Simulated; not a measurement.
# Sn3Rh3Tm3, PBE: a self-consistent calculation at fixed positions

Program: an electronic-structure code (development build), plane waves with its own PAW datasets. The cell is strained, with displaced atoms. It was generated, and needn't be a real material.

## Input

Lengths are in Å, energies in eV and positions fractional. Keys for the starting density, mixing and convergence are left out.

```yaml
crystal:
  lattice:
    - [3.921586, 6.743425, 0.017765]
    - [-3.830051, 6.690577, 0.052024]
    - [-0.016773, 0.019727, 3.814915]
  atoms:
    - { symbol: Sn, position: [0.716468, 0.266366, 0.520991] }
    - { symbol: Sn, position: [0.253884, 0.011917, 0.512988] }
    - { symbol: Sn, position: [0.010499, 0.742733, 0.566002] }
    - { symbol: Rh, position: [0.335101, 0.331684, 0.484354], spin: 1.0 }
    - { symbol: Rh, position: [0.648393, 0.682994, 0.527158], spin: -1.0 }
    - { symbol: Tm, position: [0.388497, 0.607232, 0.003878], spin: 2.0 }
    - { symbol: Tm, position: [0.59368, 0.01477, 0.022896], spin: -2.0 }
    - { symbol: Tm, position: [0.00169, 0.382849, 0.034274], spin: 2.0 }
    - { symbol: Rh, position: [0.995935, 0.010641, 0.000738], spin: -1.0 }
kpoints:
  mp_grid: { grid: [3, 3, 5], shift: [0.5, 0.0, 0.0] }
magnetization:
  spin_polarized: true
scf:
  occupations: { method: fermi_dirac }
hamiltonian:
  pseudopotentials: { kind: paw }
  xc: pbe
basis:
  ecutwfc: 420
```

## Result

- Free energy: -76022.6042 eV per cell, -8446.9560 eV per atom (its zero depends on the PAW datasets)
- Energy extrapolated to zero smearing: -76022.2276 eV per cell
- Valence electrons: 162
- k-points at the start of the run: 23
- Spin: collinear
- Total spin moment of the cell: about 1.5 μB

Electrons near each atom are the smooth valence density's integral over a sphere (radii in Å: Sn 1.40, Rh 1.40, Tm 1.40). The spheres may overlap, only waves up to 11 Å⁻¹ are summed, and the values aren't ionic charges. The spin moments are the program's own, from other spheres that don't overlap.

| Atom | Electrons | Spin moment, μB |
|---|---|---|
| Sn 1 | 12.35 | 0.00 |
| Sn 2 | 12.35 | 0.00 |
| Sn 3 | 12.29 | 0.00 |
| Rh 4 | 16.22 | 0.01 |
| Rh 5 | 16.12 | 0.01 |
| Tm 6 | 20.85 | 1.45 |
| Tm 7 | 20.84 | -1.45 |
| Tm 8 | 20.82 | 1.44 |
| Rh 9 | 16.36 | 0.01 |

Long-wave Fourier components of the smooth valence density, as its integral over the cell times exp(-iG·r), in electrons:

| h k l | d, Å | Re | Im |
|---|---|---|---|
| 1 0 0 | 6.754 | -4.73 | -3.67 |
| 1 1 0 | 6.716 | 0.45 | 0.50 |
| 0 1 0 | 6.674 | 0.94 | -4.17 |
| 2 1 0 | 3.900 | 4.90 | -19.0 |
| 1 -1 0 | 3.875 | 2.86 | 19.2 |
| 1 2 0 | 3.854 | 1.78 | 18.8 |
| 0 0 1 | 3.815 | 11.8 | 0.11 |
| 2 0 0 | 3.377 | 20.4 | -4.10 |
| 2 2 0 | 3.358 | 12.8 | 4.05 |
| 0 2 0 | 3.337 | 10.6 | -3.38 |
| 1 1 1 | 3.332 | 5.64 | 4.09 |
| 0 1 1 | 3.330 | -1.67 | -1.18 |
| 1 0 -1 | 3.325 | 10.0 | -1.32 |
| 1 0 1 | 3.318 | 6.52 | 1.48 |

This state isn't known to be the ground state. An open f shell has many self-consistent states, and a run often ends in a higher one.
